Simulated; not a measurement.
# CuNiF6, PBE: a self-consistent calculation at fixed positions

Program: an electronic-structure code (development build), plane waves with its own PAW datasets. The cell is a known structure type with other elements put in, then strained and with its atoms displaced. It was generated, and needn't be a real material.

## Input

Lengths are in Å, energies in eV and positions fractional. Keys for the starting density, mixing and convergence are left out.

```yaml
crystal:
  lattice:
    - [2.535788, 4.408241, 0.052685]
    - [-2.38193, 4.319411, 0.007893]
    - [-0.011165, -2.877887, 4.4889]
  atoms:
    - { symbol: Cu, position: [0.537197, 0.498691, 0.515847], spin: 1, spin_axis: [-0.00209, -0.53972, 0.84184] }
    - { symbol: Ni, position: [0.97849, 0.978445, 0.030823], spin: -2, spin_axis: [-0.00209, -0.53972, 0.84184] }
    - { symbol: F, position: [0.271999, 0.567652, 0.734935] }
    - { symbol: F, position: [0.935718, 0.174336, 0.768636] }
    - { symbol: F, position: [0.621537, 0.887304, 0.767954] }
    - { symbol: F, position: [0.821002, 0.33623, 0.23363] }
    - { symbol: F, position: [0.0833, 0.788764, 0.266142] }
    - { symbol: F, position: [0.387096, 0.082382, 0.231101] }
kpoints:
  mp_grid: { grid: [4, 5, 4], shift: [0.0, 0.5, 0.5] }
magnetization:
  noncollinear: true
  spin_orbit: false
scf:
  occupations: { method: fermi_dirac, width: 0.0349 }
hamiltonian:
  pseudopotentials: { kind: paw }
  xc: pbe
basis:
  ecutwfc: 420
```

## Result

- Free energy: -17307.8572 eV per cell, -2163.4822 eV per atom (its zero depends on the PAW datasets)
- Energy extrapolated to zero smearing: -17307.8482 eV per cell
- Valence electrons: 79
- k-points at the start of the run: 40
- Spin: spinor wavefunctions
- Total spin moment of the cell: about (0.0, -0.5, 0.8) μB

Electrons near each atom are the smooth valence density's integral over a sphere (radii in Å: Cu 1.40, Ni 1.38, F 0.96). The spheres may overlap, only waves up to 11 Å⁻¹ are summed, and the values aren't ionic charges. The spin moments are the program's own, under a smooth weight round each atom that overlaps its neighbours', so an atom can show some of a neighbour's spin and they needn't add up to the total.

| Atom | Electrons | Spin moment (x, y, z), μB |
|---|---|---|
| Cu 1 | 18.37 | 0.00, -0.40, 0.62 |
| Ni 2 | 19.79 | 0.00, 0.09, -0.14 |
| F 3 | 6.60 | 0.00, -0.09, 0.14 |
| F 4 | 6.61 | 0.00, -0.06, 0.09 |
| F 5 | 6.68 | 0.00, -0.04, 0.05 |
| F 6 | 6.83 | 0.00, -0.01, 0.01 |
| F 7 | 6.76 | 0.00, -0.02, 0.03 |
| F 8 | 6.59 | 0.00, -0.04, 0.06 |

Long-wave Fourier components of the smooth valence density, as its integral over the cell times exp(-iG·r), in electrons:

| h k l | d, Å | Re | Im |
|---|---|---|---|
| 0 0 1 | 4.508 | 0.36 | -1.24 |
| 1 0 0 | 4.167 | 2.90 | 4.69 |
| 1 1 -1 | 4.135 | -0.26 | 6.25 |
| 0 1 0 | 4.017 | 4.34 | 0.56 |
| 1 1 0 | 3.688 | 32.2 | 0.15 |
| 1 0 -1 | 3.621 | 30.1 | 7.07 |
| 0 1 -1 | 3.593 | 33.3 | 6.13 |
| 1 0 1 | 2.699 | 23.2 | -6.22 |
| 1 1 -2 | 2.655 | 20.8 | 6.88 |
| 0 1 1 | 2.627 | 24.3 | -5.00 |
| 2 1 -1 | 2.542 | 9.49 | 3.17 |
| 1 2 -1 | 2.464 | 6.43 | 1.35 |
| 1 -1 0 | 2.457 | 15.5 | 1.48 |
| 1 1 1 | 2.313 | -3.89 | 3.52 |

This state isn't known to be the ground state.
